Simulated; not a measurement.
# Tm2As4Cu2, PBE: a self-consistent calculation at fixed positions

Program: an electronic-structure code (development build), plane waves with its own PAW datasets. The cell matches entry 8100828 of the Crystallography Open Database, at 0.997 times its volume per atom.

## Input

Lengths are in Å, energies in eV and positions fractional. Keys for the starting density, mixing and convergence are left out.

```yaml
crystal:
  lattice:
    - [3.85017715, 0.0, 0.0]
    - [0.0, 3.85017715, 0.0]
    - [0.0, 0.0, 9.76830102]
  atoms:
    - { symbol: Tm, position: [0.25, 0.25, 0.23632] }
    - { symbol: Tm, position: [0.75, 0.75, 0.76368] }
    - { symbol: As, position: [0.75, 0.25, 0.0] }
    - { symbol: As, position: [0.25, 0.75, 0.0] }
    - { symbol: As, position: [0.75, 0.75, 0.33565] }
    - { symbol: As, position: [0.25, 0.25, 0.66435] }
    - { symbol: Cu, position: [0.75, 0.25, 0.5] }
    - { symbol: Cu, position: [0.25, 0.75, 0.5] }
kpoints:
  mp_grid: { grid: [5, 5, 2], shift: [0.5, 0.5, 0.0] }
magnetization:
  spin_polarized: true
scf:
  occupations: { method: gaussian, width: 0.0865 }
hamiltonian:
  pseudopotentials: { kind: paw }
  xc: pbe
basis:
  ecutwfc: 420
```

## Result

- Free energy: -58503.5118 eV per cell, -7312.9390 eV per atom (its zero depends on the PAW datasets)
- Energy extrapolated to zero smearing: -58503.4806 eV per cell
- Valence electrons: 144
- k-points at the start of the run: 26 (the crystal's symmetry wasn't imposed)
- Spin: collinear
- Total spin moment of the cell: about 0.0 μB

Electrons near each atom are the smooth valence density's integral over a sphere (radii in Å: Tm 1.40, As 1.40, Cu 1.40). The spheres may overlap, only waves up to 11 Å⁻¹ are summed, and the values aren't ionic charges. The spin moments are the program's own, from other spheres that don't overlap.

| Atom | Electrons | Spin moment, μB |
|---|---|---|
| Tm 1 | 20.94 | -1.46 |
| Tm 2 | 20.94 | 1.46 |
| As 3 | 14.08 | 0.00 |
| As 4 | 14.08 | 0.00 |
| As 5 | 14.29 | -0.01 |
| As 6 | 14.29 | 0.01 |
| Cu 7 | 18.72 | 0.00 |
| Cu 8 | 18.72 | 0.00 |

Long-wave Fourier components of the smooth valence density, as its integral over the cell times exp(-iG·r), in electrons:

| h k l | d, Å | Re | Im |
|---|---|---|---|
| 0 0 1 | 9.768 | -19.2 | 0.00 |
| 0 0 2 | 4.884 | 8.95 | 0.00 |
| 0 1 1 | 3.582 | -15.1 | 0.00 |
| 0 1 -1 | 3.582 | 15.1 | 0.00 |
| 1 0 1 | 3.582 | -15.1 | 0.00 |
| 1 0 -1 | 3.582 | 15.1 | 0.00 |
| 0 0 3 | 3.256 | 3.63 | 0.00 |
| 0 1 2 | 3.024 | -23.2 | 0.00 |
| 0 1 -2 | 3.024 | 23.2 | 0.00 |
| 1 0 2 | 3.024 | -23.2 | 0.00 |
| 1 0 -2 | 3.024 | 23.2 | 0.00 |
| 1 1 0 | 2.723 | -1.76 | 0.00 |
| 1 -1 0 | 2.723 | 1.76 | 0.00 |
| 1 1 1 | 2.623 | -2.05 | 0.00 |

This state isn't known to be the ground state. An open f shell has many self-consistent states, and a run often ends in a higher one.
